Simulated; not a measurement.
# Fe2Cr4O8, r2SCAN: a self-consistent calculation at fixed positions

Program: an electronic-structure code (development build), plane waves with its own PAW datasets. The cell is a known structure type with other elements put in, at an estimated volume. It was generated, and needn't be a real material.

## Input

Lengths are in Å, energies in eV and positions fractional. Keys for the starting density, mixing and convergence are left out.

```yaml
crystal:
  lattice:
    - [0.0, 4.08524891, 4.08524891]
    - [4.08524891, 0.0, 4.08524891]
    - [4.08524891, 4.08524891, 0.0]
  atoms:
    - { symbol: Fe, position: [0.375, 0.375, 0.375] }
    - { symbol: Fe, position: [0.625, 0.625, 0.625] }
    - { symbol: Cr, position: [0.0, 0.0, 0.0] }
    - { symbol: Cr, position: [0.5, 0.0, 0.0] }
    - { symbol: Cr, position: [0.0, 0.0, 0.5] }
    - { symbol: Cr, position: [0.0, 0.5, 0.0] }
    - { symbol: O, position: [0.23872, 0.23872, 0.23872] }
    - { symbol: O, position: [0.21615, 0.76128, 0.76128] }
    - { symbol: O, position: [0.23872, 0.23872, 0.78386] }
    - { symbol: O, position: [0.76128, 0.21615, 0.76128] }
    - { symbol: O, position: [0.78386, 0.23872, 0.23872] }
    - { symbol: O, position: [0.76128, 0.76128, 0.76128] }
    - { symbol: O, position: [0.23872, 0.78386, 0.23872] }
    - { symbol: O, position: [0.76128, 0.76128, 0.21615] }
kpoints:
  mp_grid: { grid: [4, 4, 4], shift: [0.0, 0.0, 0.0] }
magnetization:
  spin_polarized: false
scf:
  occupations: { method: methfessel_paxton, width: 0.0936 }
  lower_state_search: "off"
hamiltonian:
  pseudopotentials: { kind: paw }
  xc: r2scan
basis:
  ecutwfc: 500
```

## Result

- Free energy: -27048.3933 eV per cell, -1932.0281 eV per atom (its zero depends on the PAW datasets)
- Energy extrapolated to zero smearing: -27048.3919 eV per cell
- Valence electrons: 136
- k-points at the start of the run: 8
- Spin: not polarised

Electrons near each atom are the smooth valence density's integral over a sphere (radii in Å: Fe 1.40, Cr 1.40, O 0.95). The spheres may overlap, only waves up to 11 Å⁻¹ are summed, and the values aren't ionic charges.

| Atom | Electrons |
|---|---|
| Fe 1 | 16.14 |
| Fe 2 | 16.14 |
| Cr 3 | 14.48 |
| Cr 4 | 14.48 |
| Cr 5 | 14.48 |
| Cr 6 | 14.48 |
| O 7 | 5.81 |
| O 8 | 5.81 |
| O 9 | 5.81 |
| O 10 | 5.81 |
| O 11 | 5.81 |
| O 12 | 5.81 |
| O 13 | 5.81 |
| O 14 | 5.81 |

Long-wave Fourier components of the smooth valence density, as its integral over the cell times exp(-iG·r), in electrons:

| h k l | d, Å | Re | Im |
|---|---|---|---|
| 0 0 1 | 4.717 | 8.33 | 0.00 |
| 0 1 0 | 4.717 | 8.33 | 0.00 |
| 1 0 0 | 4.717 | 8.33 | 0.00 |
| 1 1 1 | 4.717 | -8.33 | 0.00 |
| 0 1 -1 | 2.889 | 23.0 | 0.00 |
| 1 0 -1 | 2.889 | 23.0 | 0.00 |
| 1 1 2 | 2.889 | -23.0 | 0.00 |
| 1 2 1 | 2.889 | -23.0 | 0.00 |
| 1 -1 0 | 2.889 | 23.0 | 0.00 |
| 2 1 1 | 2.889 | -23.0 | 0.00 |
| 0 1 2 | 2.463 | 29.3 | 0.00 |
| 0 2 1 | 2.463 | 29.3 | 0.00 |
| 1 0 2 | 2.463 | 29.3 | 0.00 |
| 1 2 2 | 2.463 | 29.3 | 0.00 |

This state isn't known to be the ground state.
